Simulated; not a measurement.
# Mo2C3Er2, a composed functional: a self-consistent calculation at fixed positions

Program: an electronic-structure code (development build), plane waves with its own PAW datasets. The cell is strained, with displaced atoms. It was generated, and needn't be a real material.

## Input

Lengths are in Å, energies in eV and positions fractional. Keys for the starting density, mixing and convergence are left out.

```yaml
crystal:
  lattice:
    - [-0.044131, 3.221485, 0.029724]
    - [5.825277, -1.687826, 0.046538]
    - [1.998479, -0.074475, -5.395988]
  atoms:
    - { symbol: Mo, position: [0.208016, 0.324537, 0.690236] }
    - { symbol: Mo, position: [0.885241, 0.681694, 0.328858] }
    - { symbol: C, position: [0.981768, 0.979573, 0.992101] }
    - { symbol: Er, position: [0.419729, 0.782249, 0.825409] }
    - { symbol: Er, position: [0.644304, 0.222127, 0.153101] }
    - { symbol: C, position: [0.747583, 0.536898, 0.706182] }
    - { symbol: C, position: [0.262288, 0.478324, 0.297647] }
kpoints:
  mp_grid: { grid: [6, 4, 4], shift: [0.5, 0.5, 0.5] }
magnetization:
  spin_polarized: false
scf:
  occupations: { method: fermi_dirac }
  lower_state_search: "off"
hamiltonian:
  pseudopotentials: { kind: paw }
  xc:
    exchange: { pbe: { weight: 1.0, kappa: 1.182, mu: 0.1808 } }
    correlation: { pbe: { weight: 1.0, beta: 0.0865 } }
basis:
  ecutwfc: 420
```

## Result

- Free energy: -34664.5688 eV per cell, -4952.0813 eV per atom (its zero depends on the PAW datasets)
- Energy extrapolated to zero smearing: -34664.0610 eV per cell
- Valence electrons: 84
- k-points at the start of the run: 48
- Spin: not polarised

Electrons near each atom are the smooth valence density's integral over a sphere (radii in Å: Mo 1.40, C 1.06, Er 1.40). The spheres may overlap, only waves up to 11 Å⁻¹ are summed, and the values aren't ionic charges.

| Atom | Electrons |
|---|---|
| Mo 1 | 13.19 |
| Mo 2 | 13.13 |
| C 3 | 3.82 |
| Er 4 | 20.28 |
| Er 5 | 20.17 |
| C 6 | 4.12 |
| C 7 | 3.94 |

Long-wave Fourier components of the smooth valence density, as its integral over the cell times exp(-iG·r), in electrons:

| h k l | d, Å | Re | Im |
|---|---|---|---|
| 0 1 0 | 5.463 | -6.19 | 0.88 |
| 0 0 1 | 5.416 | 11.4 | 2.11 |
| 0 1 1 | 4.723 | -1.65 | -2.63 |
| 0 1 -1 | 3.326 | 23.3 | -2.64 |
| 1 -1 0 | 3.105 | -10.9 | 1.97 |
| 1 0 0 | 3.073 | -11.8 | 2.36 |
| 0 2 1 | 2.856 | -26.3 | 0.40 |
| 0 1 2 | 2.836 | -26.0 | -2.21 |
| 1 -1 -1 | 2.836 | 8.99 | -2.87 |
| 1 0 1 | 2.766 | 9.70 | -2.72 |
| 0 2 0 | 2.731 | -27.8 | 1.22 |
| 0 0 2 | 2.708 | -22.7 | -0.35 |
| 1 0 -1 | 2.588 | -30.6 | 9.67 |
| 1 -1 1 | 2.571 | -30.9 | 7.25 |

This state isn't known to be the ground state.
